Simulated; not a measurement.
# Mo4S8Ga, r2SCAN: a self-consistent calculation at fixed positions

Program: an electronic-structure code (development build), plane waves with its own PAW datasets. The cell is a known structure type with other elements put in, at an estimated volume. It was generated, and needn't be a real material.

## Input

Lengths are in Å, energies in eV and positions fractional. Keys for the starting density, mixing and convergence are left out.

```yaml
crystal:
  lattice:
    - [0.0, 4.897172, 4.897172]
    - [4.897172, 0.0, 4.897172]
    - [4.897172, 4.897172, 0.0]
  atoms:
    - { symbol: Mo, position: [0.39925, 0.39925, 0.39925] }
    - { symbol: Mo, position: [0.80225, 0.39925, 0.39925] }
    - { symbol: Mo, position: [0.39925, 0.39925, 0.80225] }
    - { symbol: Mo, position: [0.39925, 0.80225, 0.39925] }
    - { symbol: S, position: [0.63624, 0.63624, 0.63624] }
    - { symbol: S, position: [0.09128, 0.63624, 0.63624] }
    - { symbol: S, position: [0.63624, 0.63624, 0.09128] }
    - { symbol: S, position: [0.63624, 0.09128, 0.63624] }
    - { symbol: S, position: [0.13655, 0.13655, 0.13655] }
    - { symbol: S, position: [0.59035, 0.13655, 0.13655] }
    - { symbol: S, position: [0.13655, 0.13655, 0.59035] }
    - { symbol: S, position: [0.13655, 0.59035, 0.13655] }
    - { symbol: Ga, position: [0.0, 0.0, 0.0] }
kpoints:
  mp_grid: { grid: [3, 3, 3], shift: [0.0, 0.0, 0.0] }
magnetization:
  spin_polarized: false
scf:
  occupations: { method: fermi_dirac, width: 0.0236 }
  lower_state_search: "off"
hamiltonian:
  pseudopotentials: { kind: paw }
  xc: r2scan
basis:
  ecutwfc: 500
```

## Result

- Free energy: -30918.9563 eV per cell, -2378.3813 eV per atom (its zero depends on the PAW datasets)
- Energy extrapolated to zero smearing: -30918.9387 eV per cell
- Valence electrons: 117
- k-points at the start of the run: 4
- Spin: not polarised

Electrons near each atom are the smooth valence density's integral over a sphere (radii in Å: Mo 1.40, S 1.32, Ga 1.40). The spheres may overlap, only waves up to 11 Å⁻¹ are summed, and the values aren't ionic charges.

| Atom | Electrons |
|---|---|
| Mo 1 | 12.85 |
| Mo 2 | 12.85 |
| Mo 3 | 12.85 |
| Mo 4 | 12.85 |
| S 5 | 5.54 |
| S 6 | 5.54 |
| S 7 | 5.54 |
| S 8 | 5.54 |
| S 9 | 5.44 |
| S 10 | 5.44 |
| S 11 | 5.44 |
| S 12 | 5.44 |
| Ga 13 | 12.20 |

Long-wave Fourier components of the smooth valence density, as its integral over the cell times exp(-iG·r), in electrons:

| h k l | d, Å | Re | Im |
|---|---|---|---|
| 0 0 1 | 5.655 | -13.0 | -9.57 |
| 0 1 0 | 5.655 | -13.0 | -9.57 |
| 1 0 0 | 5.655 | -13.0 | -9.57 |
| 1 1 1 | 5.655 | -13.0 | 9.57 |
| 0 1 1 | 4.897 | 19.2 | 0.00 |
| 1 0 1 | 4.897 | 19.2 | 0.00 |
| 1 1 0 | 4.897 | 19.2 | 0.00 |
| 0 1 -1 | 3.463 | 13.4 | 0.00 |
| 1 0 -1 | 3.463 | 13.4 | 0.00 |
| 1 1 2 | 3.463 | 13.4 | 0.00 |
| 1 2 1 | 3.463 | 13.4 | 0.00 |
| 1 -1 0 | 3.463 | 13.4 | 0.00 |
| 2 1 1 | 3.463 | 13.4 | 0.00 |
| 0 1 2 | 2.953 | 15.1 | -10.0 |

This state isn't known to be the ground state.
